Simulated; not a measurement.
# TeF6FeRb2, PBEsol: a self-consistent calculation at fixed positions

Program: an electronic-structure code (development build), plane waves with its own PAW datasets. The cell is a known structure type with other elements put in, at an estimated volume. It was generated, and needn't be a real material.

## Input

Lengths are in Å, energies in eV and positions fractional. Keys for the starting density, mixing and convergence are left out.

```yaml
crystal:
  lattice:
    - [0.0, 4.4307348, 4.4307348]
    - [4.4307348, 0.0, 4.4307348]
    - [4.4307348, 4.4307348, 0.0]
  atoms:
    - { symbol: Te, position: [0.5, 0.5, 0.5] }
    - { symbol: F, position: [0.776, 0.224, 0.224] }
    - { symbol: F, position: [0.224, 0.776, 0.224] }
    - { symbol: F, position: [0.224, 0.776, 0.776] }
    - { symbol: F, position: [0.776, 0.224, 0.776] }
    - { symbol: F, position: [0.224, 0.224, 0.776] }
    - { symbol: F, position: [0.776, 0.776, 0.224] }
    - { symbol: Fe, position: [0.0, 0.0, 0.0] }
    - { symbol: Rb, position: [0.25, 0.25, 0.25] }
    - { symbol: Rb, position: [0.75, 0.75, 0.75] }
kpoints:
  mp_grid: { grid: [4, 4, 4], shift: [0.0, 0.0, 0.0] }
magnetization:
  spin_polarized: false
scf:
  occupations: { method: gaussian, width: 0.0277 }
hamiltonian:
  pseudopotentials: { kind: paw }
  xc: pbesol
basis:
  ecutwfc: 420
```

## Result

- Free energy: -22588.5799 eV per cell, -2258.8580 eV per atom (its zero depends on the PAW datasets)
- Energy extrapolated to zero smearing: -22588.5754 eV per cell
- Valence electrons: 92
- k-points at the start of the run: 8
- Spin: not polarised

Electrons near each atom are the smooth valence density's integral over a sphere (radii in Å: Te 1.40, F 0.96, Fe 1.40, Rb 1.40). The spheres may overlap, only waves up to 11 Å⁻¹ are summed, and the values aren't ionic charges.

| Atom | Electrons |
|---|---|
| Te 1 | 13.79 |
| F 2 | 6.65 |
| F 3 | 6.65 |
| F 4 | 6.65 |
| F 5 | 6.65 |
| F 6 | 6.65 |
| F 7 | 6.65 |
| Fe 8 | 16.00 |
| Rb 9 | 7.44 |
| Rb 10 | 7.44 |

Long-wave Fourier components of the smooth valence density, as its integral over the cell times exp(-iG·r), in electrons:

| h k l | d, Å | Re | Im |
|---|---|---|---|
| 0 0 1 | 5.116 | 7.42 | 0.00 |
| 0 1 0 | 5.116 | 7.42 | 0.00 |
| 1 0 0 | 5.116 | 7.42 | 0.00 |
| 1 1 1 | 5.116 | 7.42 | 0.00 |
| 0 1 1 | 4.431 | 26.6 | 0.00 |
| 1 0 1 | 4.431 | 26.6 | 0.00 |
| 1 1 0 | 4.431 | 26.6 | 0.00 |
| 0 1 -1 | 3.133 | 20.0 | 0.00 |
| 1 0 -1 | 3.133 | 20.0 | 0.00 |
| 1 1 2 | 3.133 | 20.0 | 0.00 |
| 1 2 1 | 3.133 | 20.0 | 0.00 |
| 1 -1 0 | 3.133 | 20.0 | 0.00 |
| 2 1 1 | 3.133 | 20.0 | 0.00 |
| 0 1 2 | 2.672 | 0.70 | 0.00 |

This state isn't known to be the ground state.
